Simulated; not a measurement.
# Si4F4, r2SCAN: a self-consistent calculation at fixed positions

Program: an electronic-structure code (development build), plane waves with its own PAW datasets. The cell is a known structure type with other elements put in, at an estimated volume. It was generated, and needn't be a real material.

## Input

Lengths are in Å, energies in eV and positions fractional. Keys for the starting density, mixing and convergence are left out.

```yaml
crystal:
  lattice:
    - [4.541957, 0.0, 0.0]
    - [0.0, 5.346783, 0.0]
    - [0.0, 0.0, 4.816668]
  atoms:
    - { symbol: Si, position: [0.25, 0.0, 0.242] }
    - { symbol: Si, position: [0.75, 0.0, 0.242] }
    - { symbol: Si, position: [0.25, 0.488, 0.734] }
    - { symbol: Si, position: [0.75, 0.512, 0.734] }
    - { symbol: F, position: [0.25, 0.53, 0.194] }
    - { symbol: F, position: [0.75, 0.47, 0.194] }
    - { symbol: F, position: [0.25, 0.862, 0.666] }
    - { symbol: F, position: [0.75, 0.138, 0.666] }
kpoints:
  mp_grid: { grid: [4, 4, 4], shift: [0.0, 0.5, 0.0] }
magnetization:
  spin_polarized: false
scf:
  occupations: { method: cold, width: 0.1336 }
  lower_state_search: "off"
hamiltonian:
  pseudopotentials: { kind: paw }
  xc: r2scan
basis:
  ecutwfc: 500
```

## Result

- Free energy: -5788.7538 eV per cell, -723.5942 eV per atom (its zero depends on the PAW datasets)
- Energy extrapolated to zero smearing: -5788.7517 eV per cell
- Valence electrons: 44
- k-points at the start of the run: 18
- Spin: not polarised

Electrons near each atom are the smooth valence density's integral over a sphere (radii in Å: Si 1.40, F 0.96). The spheres may overlap, only waves up to 11 Å⁻¹ are summed, and the values aren't ionic charges.

| Atom | Electrons |
|---|---|
| Si 1 | 3.12 |
| Si 2 | 3.12 |
| Si 3 | 3.25 |
| Si 4 | 3.25 |
| F 5 | 6.64 |
| F 6 | 6.64 |
| F 7 | 6.69 |
| F 8 | 6.69 |

Long-wave Fourier components of the smooth valence density, as its integral over the cell times exp(-iG·r), in electrons:

| h k l | d, Å | Re | Im |
|---|---|---|---|
| 0 1 0 | 5.347 | -4.38 | 0.00 |
| 0 0 1 | 4.817 | -2.23 | -1.08 |
| 0 1 1 | 3.579 | -7.34 | 11.6 |
| 0 1 -1 | 3.579 | -7.34 | -11.6 |
| 1 1 0 | 3.462 | 10.6 | 0.00 |
| 1 -1 0 | 3.462 | -10.6 | 0.00 |
| 1 1 1 | 2.811 | -3.26 | 4.93 |
| 1 1 -1 | 2.811 | -3.26 | -4.93 |
| 1 -1 1 | 2.811 | 3.26 | -4.93 |
| 1 -1 -1 | 2.811 | 3.26 | 4.93 |
| 0 2 0 | 2.673 | 10.7 | 0.00 |
| 0 0 2 | 2.408 | -14.1 | -15.0 |
| 0 2 1 | 2.337 | 3.82 | -9.39 |
| 0 2 -1 | 2.337 | 3.82 | 9.39 |

This state isn't known to be the ground state.
